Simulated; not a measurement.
# Cu2Si2Dy2, PBE +U: a self-consistent calculation at fixed positions

Program: an electronic-structure code (development build), plane waves with its own PAW datasets. The cell is strained, with displaced atoms. It was generated, and needn't be a real material.

## Input

Lengths are in Å, energies in eV and positions fractional. Keys for the starting density, mixing and convergence are left out.

```yaml
crystal:
  lattice:
    - [1.977183, 3.384117, 0.023107]
    - [-2.189849, 3.5069, -0.010911]
    - [0.060848, 0.012595, 7.557763]
  atoms:
    - { symbol: Cu, position: [0.373393, 0.307712, 0.249735], spin: 1.0 }
    - { symbol: Cu, position: [0.665356, 0.691288, 0.760973], spin: 1.0 }
    - { symbol: Si, position: [0.32063, 0.332984, 0.738373] }
    - { symbol: Si, position: [0.668243, 0.710333, 0.257817] }
    - { symbol: Dy, position: [0.013484, 0.029792, 0.015354], spin: 5.0 }
    - { symbol: Dy, position: [0.009117, 0.995768, 0.50263], spin: 5.0 }
kpoints:
  mp_grid: { grid: [5, 5, 3], shift: [0.0, 0.5, 0.5] }
magnetization:
  spin_polarized: true
scf:
  occupations: { method: methfessel_paxton, width: 0.1088 }
hamiltonian:
  pseudopotentials: { kind: paw }
  xc: pbe
  hubbard:
    projectors: all-electron-ortho-atomic
    sites:
      - { species: Cu, l: d, u: 5.9, j: 0.92 }
      - { species: Dy, l: f, u: 4.74, j: 0.61 }
basis:
  ecutwfc: 420
```

## Result

- Free energy: -35734.1339 eV per cell, -5955.6890 eV per atom (its zero depends on the PAW datasets)
- Energy extrapolated to zero smearing: -35734.1343 eV per cell
- Valence electrons: 86
- k-points at the start of the run: 38
- Spin: collinear
- Total spin moment of the cell: about 10.2 μB

Electrons near each atom are the smooth valence density's integral over a sphere (radii in Å: Cu 1.40, Si 1.40, Dy 1.40). The spheres may overlap, only waves up to 11 Å⁻¹ are summed, and the values aren't ionic charges. The spin moments are the program's own, from other spheres that don't overlap.

| Atom | Electrons | Spin moment, μB |
|---|---|---|
| Cu 1 | 18.95 | 0.00 |
| Cu 2 | 18.88 | 0.00 |
| Si 3 | 3.54 | -0.02 |
| Si 4 | 3.66 | -0.02 |
| Dy 5 | 17.74 | 5.00 |
| Dy 6 | 17.78 | 5.00 |

Long-wave Fourier components of the smooth valence density, as its integral over the cell times exp(-iG·r), in electrons:

| h k l | d, Å | Re | Im |
|---|---|---|---|
| 0 0 1 | 7.557 | 0.78 | -1.49 |
| 0 0 2 | 3.779 | -6.85 | -1.23 |
| 0 1 0 | 3.660 | 15.5 | -2.10 |
| 1 0 0 | 3.469 | 7.24 | 0.29 |
| 1 1 0 | 3.441 | 8.70 | -1.99 |
| 0 1 -1 | 3.310 | 25.4 | -0.34 |
| 0 1 1 | 3.278 | -26.5 | -3.32 |
| 1 0 1 | 3.172 | -21.9 | 2.54 |
| 1 1 1 | 3.136 | 21.9 | -7.64 |
| 1 0 -1 | 3.134 | 20.7 | -1.41 |
| 1 1 -1 | 3.127 | -24.0 | -0.10 |
| 0 1 -2 | 2.645 | 34.8 | 1.42 |
| 0 1 2 | 2.613 | 29.8 | -4.76 |
| 1 0 2 | 2.576 | 36.7 | -6.78 |

This state isn't known to be the ground state. An open f shell has many self-consistent states, and a run often ends in a higher one.
